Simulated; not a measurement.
# CuAgTe, r2SCAN: a self-consistent calculation at fixed positions

Program: an electronic-structure code (development build), plane waves with its own PAW datasets. The cell is a crystal's, with a point defect. It was generated, and needn't be a real material.

## Input

Lengths are in Å, energies in eV and positions fractional. Keys for the starting density, mixing and convergence are left out.

```yaml
crystal:
  lattice:
    - [3.175037, 0.010293, -0.011796]
    - [0.013362, 4.096774, -0.017244]
    - [-0.025993, -0.029271, 6.933398]
  atoms:
    - { symbol: Cu, position: [0.519499, 0.971948, 0.545222] }
    - { symbol: Ag, position: [0.000466, 0.493968, 0.465152] }
    - { symbol: Te, position: [0.999857, 0.986543, 0.210498] }
kpoints:
  mp_grid: { grid: [6, 5, 3], shift: [0.0, 0.5, 0.5] }
magnetization:
  spin_polarized: false
scf:
  occupations: { method: cold, width: 0.0206 }
  lower_state_search: "off"
hamiltonian:
  pseudopotentials: { kind: paw }
  xc: r2scan
basis:
  ecutwfc: 500
```

## Result

- Free energy: -21228.2316 eV per cell, -7076.0772 eV per atom (its zero depends on the PAW datasets)
- Energy extrapolated to zero smearing: -21228.2315 eV per cell
- Valence electrons: 54
- k-points at the start of the run: 46
- Spin: not polarised

Electrons near each atom are the smooth valence density's integral over a sphere (radii in Å: Cu 1.40, Ag 1.40, Te 1.40). The spheres may overlap, only waves up to 11 Å⁻¹ are summed, and the values aren't ionic charges.

| Atom | Electrons |
|---|---|
| Cu 1 | 18.33 |
| Ag 2 | 18.20 |
| Te 3 | 14.07 |

Long-wave Fourier components of the smooth valence density, as the integral over the cell of the density times exp(-iG·r), in electrons:

| h k l | d, Å | Re | Im |
|---|---|---|---|
| 0 0 1 | 6.933 | -30.7 | -12.5 |
| 0 1 0 | 4.097 | 12.5 | 3.28 |
| 0 1 -1 | 3.540 | 1.55 | 1.07 |
| 0 1 1 | 3.514 | 1.49 | -4.83 |
| 0 0 2 | 3.466 | 16.4 | -7.38 |
| 1 0 0 | 3.175 | 8.22 | 1.80 |
| 1 0 -1 | 2.895 | 4.35 | 13.8 |
| 1 0 1 | 2.879 | 3.38 | -17.0 |
| 0 1 -2 | 2.657 | -7.99 | 17.1 |
| 0 1 2 | 2.635 | -4.28 | -14.9 |
| 1 1 0 | 2.517 | -16.3 | -0.42 |
| 1 -1 0 | 2.502 | -15.7 | 3.70 |
| 1 1 -1 | 2.375 | 23.4 | 9.64 |
| 1 1 1 | 2.358 | 24.8 | -7.25 |

This state isn't known to be the ground state.
